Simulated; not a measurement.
# Sb2V2, PBE with spin-orbit coupling: a self-consistent calculation at fixed positions

Program: an electronic-structure code (development build), plane waves with its own PAW datasets. The cell is a known structure type with other elements put in, then strained and with its atoms displaced. It was generated, and needn't be a real material.

## Input

Lengths are in Å, energies in eV and positions fractional. Keys for the starting density, mixing and convergence are left out.

```yaml
crystal:
  lattice:
    - [0.004134, 3.562725, -0.013628]
    - [3.540791, 0.004134, -0.003382]
    - [1.778184, 1.806486, -6.069721]
  atoms:
    - { symbol: Sb, position: [0.386352, 0.551541, 0.12868] }
    - { symbol: Sb, position: [0.108929, 0.670288, 0.680312] }
    - { symbol: V, position: [0.015026, 0.057715, 0.032048], spin: 2, spin_axis: [0.27033, 0.27464, -0.92277] }
    - { symbol: V, position: [0.6969, 0.385239, 0.480013], spin: 2, spin_axis: [0.27033, 0.27464, -0.92277] }
kpoints:
  mp_grid: { grid: [5, 5, 3], shift: [0.5, 0.0, 0.5] }
magnetization:
  noncollinear: true
  spin_orbit: true
scf:
  occupations: { method: fermi_dirac }
hamiltonian:
  pseudopotentials: { kind: paw_fr }
  xc: pbe
basis:
  ecutwfc: 420
```

## Result

- Free energy: -18796.9203 eV per cell, -4699.2301 eV per atom (its zero depends on the PAW datasets)
- Energy extrapolated to zero smearing: -18796.8728 eV per cell
- Valence electrons: 56
- k-points at the start of the run: 75
- Spin: spinor wavefunctions
- Total spin moment of the cell: about (0.0, 0.0, 0.0) μB

Electrons near each atom are the smooth valence density's integral over a sphere (radii in Å: Sb 1.40, V 1.40). The spheres may overlap, only waves up to 11 Å⁻¹ are summed, and the values aren't ionic charges. The spin moments are the program's own, under a smooth weight round each atom that overlaps its neighbours', so an atom can show some of a neighbour's spin and they needn't add up to the total.

| Atom | Electrons | Spin moment (x, y, z), μB |
|---|---|---|
| Sb 1 | 13.56 | 0.00, -0.01, -0.01 |
| Sb 2 | 13.34 | 0.00, -0.01, -0.01 |
| V 3 | 12.51 | 0.21, -0.72, -0.33 |
| V 4 | 12.12 | -0.21, 0.75, 0.34 |

Long-wave Fourier components of the smooth valence density, as its integral over the cell times exp(-iG·r), in electrons:

| h k l | d, Å | Re | Im |
|---|---|---|---|
| 0 0 1 | 6.061 | 3.28 | -1.41 |
| 1 0 1 | 3.425 | 5.37 | -0.44 |
| 1 0 0 | 3.411 | 6.25 | -4.95 |
| 0 1 1 | 3.401 | 3.85 | 2.78 |
| 0 1 0 | 3.397 | -12.3 | 2.54 |
| 0 0 2 | 3.030 | 9.68 | -17.0 |
| 1 0 2 | 2.683 | -10.4 | 7.41 |
| 0 1 2 | 2.666 | 12.0 | -5.54 |
| 1 0 -1 | 2.662 | 1.59 | -18.1 |
| 0 1 -1 | 2.660 | 14.7 | -0.17 |
| 1 1 1 | 2.514 | -1.34 | -6.64 |
| 1 -1 0 | 2.509 | 1.12 | -1.12 |
| 1 1 2 | 2.328 | 17.6 | -18.8 |
| 1 -1 1 | 2.321 | 20.1 | 3.72 |

This state isn't known to be the ground state.
